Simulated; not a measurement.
# Zn4P4Ca2, a composed functional: a self-consistent calculation at fixed positions

Program: an electronic-structure code (development build), plane waves with its own PAW datasets. The cell is strained, with displaced atoms. It was generated, and needn't be a real material.

## Input

Lengths are in Å, energies in eV and positions fractional. Keys for the starting density, mixing and convergence are left out.

```yaml
crystal:
  lattice:
    - [6.232051, 3.619652, -0.001167]
    - [-2.067708, 3.602951, 0.040276]
    - [-0.03508, 0.05848, 7.006661]
  atoms:
    - { symbol: Zn, position: [0.169321, 0.486264, 0.641892] }
    - { symbol: Zn, position: [0.687851, 0.960459, 0.615902] }
    - { symbol: Zn, position: [0.346675, 0.957621, 0.353131] }
    - { symbol: Zn, position: [0.843615, 0.44888, 0.386133] }
    - { symbol: P, position: [0.180231, 0.475181, 0.258052] }
    - { symbol: P, position: [0.674195, 0.971373, 0.248585] }
    - { symbol: P, position: [0.311129, 0.030645, 0.743218] }
    - { symbol: P, position: [0.819505, 0.470361, 0.730217] }
    - { symbol: Ca, position: [0.002907, 0.951111, 0.98581] }
    - { symbol: Ca, position: [0.495173, 0.43803, 0.989965] }
kpoints:
  mp_grid: { grid: [3, 4, 3], shift: [0.0, 0.5, 0.0] }
magnetization:
  spin_polarized: false
scf:
  occupations: { method: fermi_dirac }
  lower_state_search: "off"
hamiltonian:
  pseudopotentials: { kind: paw }
  xc: { exchange: { rpbe: 0.57, pbe: 0.43 }, correlation: pbe }
basis:
  ecutwfc: 420
```

## Result

- Free energy: -19963.6571 eV per cell, -1996.3657 eV per atom (its zero depends on the PAW datasets)
- Energy extrapolated to zero smearing: -19963.6570 eV per cell
- Valence electrons: 88
- k-points at the start of the run: 18
- Spin: not polarised

Electrons near each atom are the smooth valence density's integral over a sphere (radii in Å: Zn 1.40, P 1.39, Ca 1.40). The spheres may overlap, only waves up to 11 Å⁻¹ are summed, and the values aren't ionic charges.

| Atom | Electrons |
|---|---|
| Zn 1 | 11.30 |
| Zn 2 | 11.24 |
| Zn 3 | 11.21 |
| Zn 4 | 11.22 |
| P 5 | 4.54 |
| P 6 | 4.55 |
| P 7 | 4.58 |
| P 8 | 4.62 |
| Ca 9 | 8.42 |
| Ca 10 | 8.42 |

Long-wave Fourier components of the smooth valence density, as its integral over the cell times exp(-iG·r), in electrons:

| h k l | d, Å | Re | Im |
|---|---|---|---|
| 1 0 0 | 7.207 | 1.03 | 0.05 |
| 0 0 1 | 7.006 | -13.8 | 1.14 |
| 1 0 -1 | 5.024 | -0.87 | -5.99 |
| 1 0 1 | 5.022 | -1.57 | -0.56 |
| 0 1 0 | 4.154 | 0.08 | -0.61 |
| 1 1 0 | 3.607 | -9.15 | 1.45 |
| 0 1 1 | 3.604 | 1.03 | -3.18 |
| 2 0 0 | 3.603 | -11.9 | 2.65 |
| 1 -1 0 | 3.591 | -10.7 | 1.84 |
| 0 1 -1 | 3.543 | 0.72 | 1.46 |
| 0 0 2 | 3.503 | 0.63 | 1.17 |
| 1 1 1 | 3.229 | 6.21 | 4.11 |
| 1 -1 -1 | 3.218 | 35.4 | -14.5 |
| 2 0 -1 | 3.205 | 8.54 | 0.66 |

This state isn't known to be the ground state.
